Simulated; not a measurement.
# Zn5Ce, a composed functional: a self-consistent calculation at fixed positions

Program: an electronic-structure code (development build), plane waves with its own PAW datasets. The cell is a known structure type with other elements put in, at an estimated volume. It was generated, and needn't be a real material.

## Input

Lengths are in Å, energies in eV and positions fractional. Keys for the starting density, mixing and convergence are left out.

```yaml
crystal:
  lattice:
    - [2.733078, 4.733829, 0.0]
    - [-2.733078, 4.733829, 0.0]
    - [0.0, 0.0, 4.339144]
  atoms:
    - { symbol: Zn, position: [0.3333, 0.3334, 0.0] }
    - { symbol: Zn, position: [0.6666, 0.6667, 0.0] }
    - { symbol: Ce, position: [0.0, 0.0, 0.0] }
    - { symbol: Zn, position: [0.5, 0.5, 0.5] }
    - { symbol: Zn, position: [0.5, 0.0, 0.5] }
    - { symbol: Zn, position: [0.0, 0.5, 0.5] }
kpoints:
  mp_grid: { grid: [4, 4, 4], shift: [0.0, 0.0, 0.5] }
magnetization:
  spin_polarized: false
scf:
  occupations: { method: fermi_dirac, width: 0.0168 }
  lower_state_search: "off"
hamiltonian:
  pseudopotentials: { kind: paw }
  xc:
    exchange: { pbe: { weight: 1.0, kappa: 0.532, mu: 0.2179 } }
    correlation: pbe
basis:
  ecutwfc: 420
```

## Result

- Free energy: -23132.9853 eV per cell, -3855.4975 eV per atom (its zero depends on the PAW datasets)
- Energy extrapolated to zero smearing: -23132.9809 eV per cell
- Valence electrons: 72
- k-points at the start of the run: 14
- Spin: not polarised

Electrons near each atom are the smooth valence density's integral over a sphere (radii in Å: Zn 1.40, Ce 1.40). The spheres may overlap, only waves up to 11 Å⁻¹ are summed, and the values aren't ionic charges.

| Atom | Electrons |
|---|---|
| Zn 1 | 11.39 |
| Zn 2 | 11.39 |
| Ce 3 | 9.22 |
| Zn 4 | 11.31 |
| Zn 5 | 11.31 |
| Zn 6 | 11.31 |

Long-wave Fourier components of the smooth valence density, as its integral over the cell times exp(-iG·r), in electrons:

| h k l | d, Å | Re | Im |
|---|---|---|---|
| 0 1 0 | 4.734 | -12.6 | 0.00 |
| 1 0 0 | 4.734 | -12.6 | 0.00 |
| 1 1 0 | 4.734 | -12.6 | 0.00 |
| 0 0 1 | 4.339 | -2.75 | 0.00 |
| 0 1 1 | 3.199 | 4.99 | 0.00 |
| 0 1 -1 | 3.199 | 4.99 | 0.00 |
| 1 0 1 | 3.199 | 4.99 | 0.00 |
| 1 0 -1 | 3.199 | 4.99 | 0.00 |
| 1 1 1 | 3.199 | 4.99 | 0.00 |
| 1 1 -1 | 3.199 | 4.99 | 0.00 |
| 1 -1 0 | 2.733 | 11.7 | 0.01 |
| 1 2 0 | 2.733 | 11.7 | -0.01 |
| 2 1 0 | 2.733 | 11.7 | 0.01 |
| 0 2 0 | 2.367 | 17.2 | 0.00 |

This state isn't known to be the ground state.
